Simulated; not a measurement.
# Al2F6, r2SCAN0: a self-consistent calculation at fixed positions

Program: an electronic-structure code (development build), plane waves with its own PAW datasets. The cell is strained, with displaced atoms. It was generated, and needn't be a real material.

## Input

Lengths are in Å, energies in eV and positions fractional. Keys for the starting density, mixing and convergence are left out.

```yaml
crystal:
  lattice:
    - [2.503877, 4.284221, -0.086258]
    - [-2.486682, 4.274293, -0.016847]
    - [-0.064205, -2.902985, 4.17392]
  atoms:
    - { symbol: Al, position: [0.999842, 0.003936, 0.99665] }
    - { symbol: F, position: [0.177944, 0.315137, 0.24603] }
    - { symbol: F, position: [0.750321, 0.170688, 0.242315] }
    - { symbol: F, position: [0.317139, 0.750557, 0.259549] }
    - { symbol: F, position: [0.828565, 0.684983, 0.759338] }
    - { symbol: F, position: [0.247185, 0.8274, 0.725022] }
    - { symbol: F, position: [0.663696, 0.261702, 0.736446] }
    - { symbol: Al, position: [0.498067, 0.50429, 0.509388] }
kpoints:
  mp_grid: { grid: [3, 3, 3], shift: [0, 0, 0] }
magnetization:
  spin_polarized: false
scf:
  occupations: { method: fermi_dirac }
hamiltonian:
  pseudopotentials: { kind: paw }
  xc: r2scan0
basis:
  ecutwfc: 500
```

## Result

The hybrid ran on the mesh above. Its free energy and density were then corrected to a 5×5×4 mesh, by adding the change that an r2SCAN run showed between the two meshes.

- Free energy: -5950.0222 eV per cell, -743.7528 eV per atom (its zero depends on the PAW datasets)
- Valence electrons: 48
- k-points at the start of the run: 14
- Spin: not polarised

Electrons near each atom are the smooth valence density's integral over a sphere (radii in Å: Al 1.40, F 0.96). The spheres may overlap, only waves up to 11 Å⁻¹ are summed, and the values aren't ionic charges.

| Atom | Electrons |
|---|---|
| Al 1 | 4.42 |
| F 2 | 6.89 |
| F 3 | 6.85 |
| F 4 | 6.88 |
| F 5 | 6.88 |
| F 6 | 6.87 |
| F 7 | 6.89 |
| Al 8 | 5.03 |

Long-wave Fourier components of the smooth valence density, as the integral over the cell of the density times exp(-iG·r), in electrons:

| h k l | d, Å | Re | Im |
|---|---|---|---|
| 0 0 1 | 4.137 | -1.08 | -0.05 |
| 0 1 0 | 4.081 | 0.50 | 0.07 |
| 1 1 -1 | 4.075 | -1.54 | 0.57 |
| 1 0 0 | 4.032 | 0.01 | -0.47 |
| 1 0 -1 | 3.606 | 11.2 | 1.69 |
| 0 1 -1 | 3.517 | 10.2 | -0.19 |
| 1 1 0 | 3.483 | 10.5 | 0.60 |
| 1 1 -2 | 2.541 | -7.50 | 1.81 |
| 0 1 1 | 2.531 | -8.13 | -1.13 |
| 1 -1 0 | 2.494 | -10.7 | -0.96 |
| 2 1 -1 | 2.480 | -10.5 | 1.39 |
| 1 0 1 | 2.477 | -6.96 | 0.77 |
| 1 2 -1 | 2.472 | -13.1 | -0.09 |
| 1 0 -2 | 2.187 | 0.42 | -0.12 |

This state isn't known to be the ground state.
